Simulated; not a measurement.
# Te4K4Mn2, r2SCAN: a self-consistent calculation at fixed positions

Program: an electronic-structure code (development build), plane waves with its own PAW datasets. The cell is strained, with displaced atoms. It was generated, and needn't be a real material.

## Input

Lengths are in Å, energies in eV and positions fractional. Keys for the starting density, mixing and convergence are left out.

```yaml
crystal:
  lattice:
    - [-0.165507, -0.040231, 6.991151]
    - [7.614808, -0.054589, -0.180076]
    - [3.838675, 7.104615, -3.626895]
  atoms:
    - { symbol: Te, position: [0.923854, 0.274281, 0.802095] }
    - { symbol: Te, position: [0.073044, 0.702066, 0.194168] }
    - { symbol: Te, position: [0.604409, 0.112981, 0.226414] }
    - { symbol: Te, position: [0.397755, 0.887067, 0.795949] }
    - { symbol: K, position: [0.147412, 0.164349, 0.292173] }
    - { symbol: K, position: [0.872697, 0.845506, 0.710665] }
    - { symbol: K, position: [0.342598, 0.497734, 0.71054] }
    - { symbol: K, position: [0.615058, 0.514454, 0.248607] }
    - { symbol: Mn, position: [0.2994, 0.010815, 0.005558] }
    - { symbol: Mn, position: [0.721029, 0.993318, 0.996327] }
kpoints:
  mp_grid: { grid: [3, 3, 3], shift: [0.5, 0.5, 0.0] }
magnetization:
  spin_polarized: false
scf:
  occupations: { method: fermi_dirac }
  lower_state_search: "off"
hamiltonian:
  pseudopotentials: { kind: paw }
  xc: r2scan
basis:
  ecutwfc: 500
```

## Result

- Free energy: -41960.0649 eV per cell, -4196.0065 eV per atom (its zero depends on the PAW datasets)
- Energy extrapolated to zero smearing: -41959.8437 eV per cell
- Valence electrons: 130
- k-points at the start of the run: 14
- Spin: not polarised

Electrons near each atom are the smooth valence density's integral over a sphere (radii in Å: Te 1.40, K 1.40, Mn 1.40). The spheres may overlap, only waves up to 11 Å⁻¹ are summed, and the values aren't ionic charges.

| Atom | Electrons |
|---|---|
| Te 1 | 14.12 |
| Te 2 | 14.11 |
| Te 3 | 14.19 |
| Te 4 | 14.21 |
| K 5 | 7.82 |
| K 6 | 7.83 |
| K 7 | 7.81 |
| K 8 | 7.84 |
| Mn 9 | 14.15 |
| Mn 10 | 14.13 |

Long-wave Fourier components of the smooth valence density, as the integral over the cell of the density times exp(-iG·r), in electrons:

| h k l | d, Å | Re | Im |
|---|---|---|---|
| 0 0 1 | 7.111 | 37.9 | -0.72 |
| 0 1 0 | 6.750 | 35.7 | -0.50 |
| 0 1 1 | 6.667 | 26.1 | 3.36 |
| 1 0 -1 | 6.300 | -8.45 | -1.58 |
| 1 0 0 | 6.240 | -3.85 | -1.10 |
| 1 -1 -1 | 5.271 | 8.68 | -0.64 |
| 1 1 0 | 5.028 | -2.44 | 2.34 |
| 1 -1 0 | 4.237 | -22.7 | 2.50 |
| 1 -1 -2 | 4.232 | 21.5 | 2.12 |
| 1 1 -1 | 4.141 | -28.5 | -3.85 |
| 1 1 1 | 4.070 | 15.8 | -0.06 |
| 0 1 -1 | 4.050 | 28.5 | -0.68 |
| 0 1 2 | 3.997 | 30.4 | 6.99 |
| 1 0 -2 | 3.945 | -4.93 | 1.09 |

This state isn't known to be the ground state. Spin polarisation was switched off, and a magnetic state may lie much lower.
